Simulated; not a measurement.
# NaSc2Te4, a composed functional: a self-consistent calculation at fixed positions

Program: an electronic-structure code (development build), plane waves with its own PAW datasets. The cell is a crystal's, with a point defect. It was generated, and needn't be a real material.

## Input

Lengths are in Å, energies in eV and positions fractional. Keys for the starting density, mixing and convergence are left out.

```yaml
crystal:
  lattice:
    - [6.162457, 3.487648, -0.074539]
    - [-2.10176, 3.570106, 0.01798]
    - [1.971846, 1.151968, 7.555376]
  atoms:
    - { symbol: Na, position: [0.536365, 0.470772, 0.987875] }
    - { symbol: Sc, position: [0.000125, 0.486144, 0.486263] }
    - { symbol: Sc, position: [0.518119, 0.964685, 0.498916] }
    - { symbol: Te, position: [0.225542, 0.495771, 0.711661] }
    - { symbol: Te, position: [0.782332, 0.055093, 0.687881] }
    - { symbol: Te, position: [0.218931, 0.060236, 0.299431] }
    - { symbol: Te, position: [0.737224, 0.525877, 0.267477] }
kpoints:
  mp_grid: { grid: [3, 4, 3], shift: [0.5, 0.5, 0.5] }
magnetization:
  spin_polarized: false
scf:
  occupations: { method: fermi_dirac }
  lower_state_search: "off"
hamiltonian:
  pseudopotentials: { kind: paw }
  xc: { exchange: pbe, correlation: pbe }
basis:
  ecutwfc: 420
```

## Result

- Free energy: -33684.1361 eV per cell, -4812.0194 eV per atom (its zero depends on the PAW datasets)
- Energy extrapolated to zero smearing: -33684.0897 eV per cell
- Valence electrons: 95
- k-points at the start of the run: 18
- Spin: not polarised

Electrons near each atom are the smooth valence density's integral over a sphere (radii in Å: Na 1.40, Sc 1.40, Te 1.40). The spheres may overlap, only waves up to 11 Å⁻¹ are summed, and the values aren't ionic charges.

| Atom | Electrons |
|---|---|
| Na 1 | 8.21 |
| Sc 2 | 9.81 |
| Sc 3 | 9.49 |
| Te 4 | 14.14 |
| Te 5 | 14.30 |
| Te 6 | 14.24 |
| Te 7 | 14.20 |

Long-wave Fourier components of the smooth valence density, as its integral over the cell times exp(-iG·r), in electrons:

| h k l | d, Å | Re | Im |
|---|---|---|---|
| 0 0 1 | 7.579 | -26.3 | -1.03 |
| 1 0 0 | 6.798 | -1.20 | 3.03 |
| 1 0 1 | 5.955 | -8.65 | 3.36 |
| 1 0 -1 | 4.477 | -10.6 | -0.20 |
| 0 1 0 | 4.142 | -8.84 | -7.14 |
| 1 0 2 | 3.791 | -4.54 | 1.27 |
| 0 0 2 | 3.789 | -16.1 | -1.65 |
| 0 1 1 | 3.647 | -8.30 | 0.30 |
| 0 1 -1 | 3.622 | -11.6 | 0.24 |
| 1 -1 0 | 3.567 | -1.89 | 2.06 |
| 1 1 0 | 3.508 | -6.23 | -3.24 |
| 2 0 1 | 3.486 | -3.43 | -0.16 |
| 1 -1 1 | 3.416 | -19.1 | -17.9 |
| 2 0 0 | 3.399 | -19.6 | -9.39 |

This state isn't known to be the ground state.
